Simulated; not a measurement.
# RhEr, r2SCAN: a self-consistent calculation at fixed positions

Program: an electronic-structure code (development build), plane waves with its own PAW datasets. The cell is a known structure type with other elements put in, then strained and with its atoms displaced. It was generated, and needn't be a real material.

## Input

Lengths are in Å, energies in eV and positions fractional. Keys for the starting density, mixing and convergence are left out.

```yaml
crystal:
  lattice:
    - [3.200802, 0.017766, -0.106941]
    - [0.017766, 3.431634, 0.144758]
    - [-0.106941, 0.144758, 3.4106]
  atoms:
    - { symbol: Rh, position: [0.54386, 0.452332, 0.489994] }
    - { symbol: Er, position: [0.990931, 0.958324, 0.989142] }
kpoints:
  mp_grid: { grid: [6, 5, 5], shift: [0.0, 0.0, 0.5] }
magnetization:
  spin_polarized: false
scf:
  occupations: { method: fermi_dirac, width: 0.0719 }
  lower_state_search: standard
hamiltonian:
  pseudopotentials: { kind: paw }
  xc: r2scan
basis:
  ecutwfc: 500
```

## Result

- Free energy: -18513.1361 eV per cell, -9256.5681 eV per atom (its zero depends on the PAW datasets)
- Energy extrapolated to zero smearing: -18513.0217 eV per cell
- Valence electrons: 39
- k-points at the start of the run: 76
- Spin: not polarised

Electrons near each atom are the smooth valence density's integral over a sphere (radii in Å: Rh 1.40, Er 1.40). The spheres may overlap, only waves up to 11 Å⁻¹ are summed, and the values aren't ionic charges.

| Atom | Electrons |
|---|---|
| Rh 1 | 16.36 |
| Er 2 | 20.20 |

Long-wave Fourier components of the smooth valence density, as the integral over the cell of the density times exp(-iG·r), in electrons:

| h k l | d, Å | Re | Im |
|---|---|---|---|
| 0 1 0 | 3.422 | 3.81 | 0.55 |
| 0 0 1 | 3.396 | 3.78 | 0.32 |
| 1 0 0 | 3.196 | 4.19 | 3.97 |
| 0 1 1 | 2.520 | 20.6 | 7.35 |
| 1 0 -1 | 2.407 | 20.4 | -3.01 |
| 1 1 0 | 2.353 | 19.8 | 3.97 |
| 1 -1 0 | 2.319 | 18.5 | -6.89 |
| 0 1 -1 | 2.314 | 19.6 | 4.20 |
| 1 0 1 | 2.255 | 19.2 | -0.24 |
| 1 -1 -1 | 2.016 | 4.57 | 1.21 |
| 1 1 1 | 1.944 | 2.87 | 3.20 |
| 1 1 -1 | 1.925 | 3.26 | 2.67 |
| 1 -1 1 | 1.827 | 4.12 | 1.54 |
| 0 2 0 | 1.711 | 11.3 | 6.98 |

This state isn't known to be the ground state. Spin polarisation was switched off, and a magnetic state may lie much lower.
